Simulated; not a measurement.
# SeRb2, HSE06: a self-consistent calculation at fixed positions

Program: an electronic-structure code (development build), plane waves with its own PAW datasets. The cell matches entry 1535077 of the Crystallography Open Database, at 1.012 times its volume per atom.

## Input

Lengths are in Å, energies in eV and positions fractional. Keys for the starting density, mixing and convergence are left out.

```yaml
crystal:
  lattice:
    - [0.0, 4.025997, 4.025997]
    - [4.025997, 0.0, 4.025997]
    - [4.025997, 4.025997, 0.0]
  atoms:
    - { symbol: Se, position: [0.0, 0.0, 0.0] }
    - { symbol: Rb, position: [0.25, 0.25, 0.25] }
    - { symbol: Rb, position: [0.75, 0.75, 0.75] }
kpoints:
  mp_grid: { grid: [2, 2, 2], shift: [0, 0, 0] }
magnetization:
  spin_polarized: false
scf:
  occupations: { method: fermi_dirac }
hamiltonian:
  pseudopotentials: { kind: paw }
  xc: hse06
basis:
  ecutwfc: 420
```

## Result

The hybrid ran on the mesh above. Its free energy and density were then corrected to a 4×4×4 mesh, by adding the change that a PBE run showed between the two meshes.

- Free energy: -12013.6093 eV per cell, -4004.5364 eV per atom (its zero depends on the PAW datasets)
- Valence electrons: 34
- k-points at the start of the run: 3
- Spin: not polarised

Electrons near each atom are the smooth valence density's integral over a sphere (radii in Å: Se 1.40, Rb 1.40). The spheres may overlap, only waves up to 11 Å⁻¹ are summed, and the values aren't ionic charges.

| Atom | Electrons |
|---|---|
| Se 1 | 14.98 |
| Rb 2 | 7.45 |
| Rb 3 | 7.45 |

Long-wave Fourier components of the smooth valence density, as its integral over the cell times exp(-iG·r), in electrons:

| h k l | d, Å | Re | Im |
|---|---|---|---|
| 0 0 1 | 4.649 | 13.8 | 0.00 |
| 0 1 0 | 4.649 | 13.8 | 0.00 |
| 1 0 0 | 4.649 | 13.8 | 0.00 |
| 1 1 1 | 4.649 | 13.8 | 0.00 |
| 0 1 1 | 4.026 | 1.69 | 0.00 |
| 1 0 1 | 4.026 | 1.69 | 0.00 |
| 1 1 0 | 4.026 | 1.69 | 0.00 |
| 0 1 -1 | 2.847 | 18.2 | 0.00 |
| 1 0 -1 | 2.847 | 18.2 | 0.00 |
| 1 1 2 | 2.847 | 18.2 | 0.00 |
| 1 2 1 | 2.847 | 18.2 | 0.00 |
| 1 -1 0 | 2.847 | 18.2 | 0.00 |
| 2 1 1 | 2.847 | 18.2 | 0.00 |
| 0 1 2 | 2.428 | 9.17 | 0.00 |

This state isn't known to be the ground state.
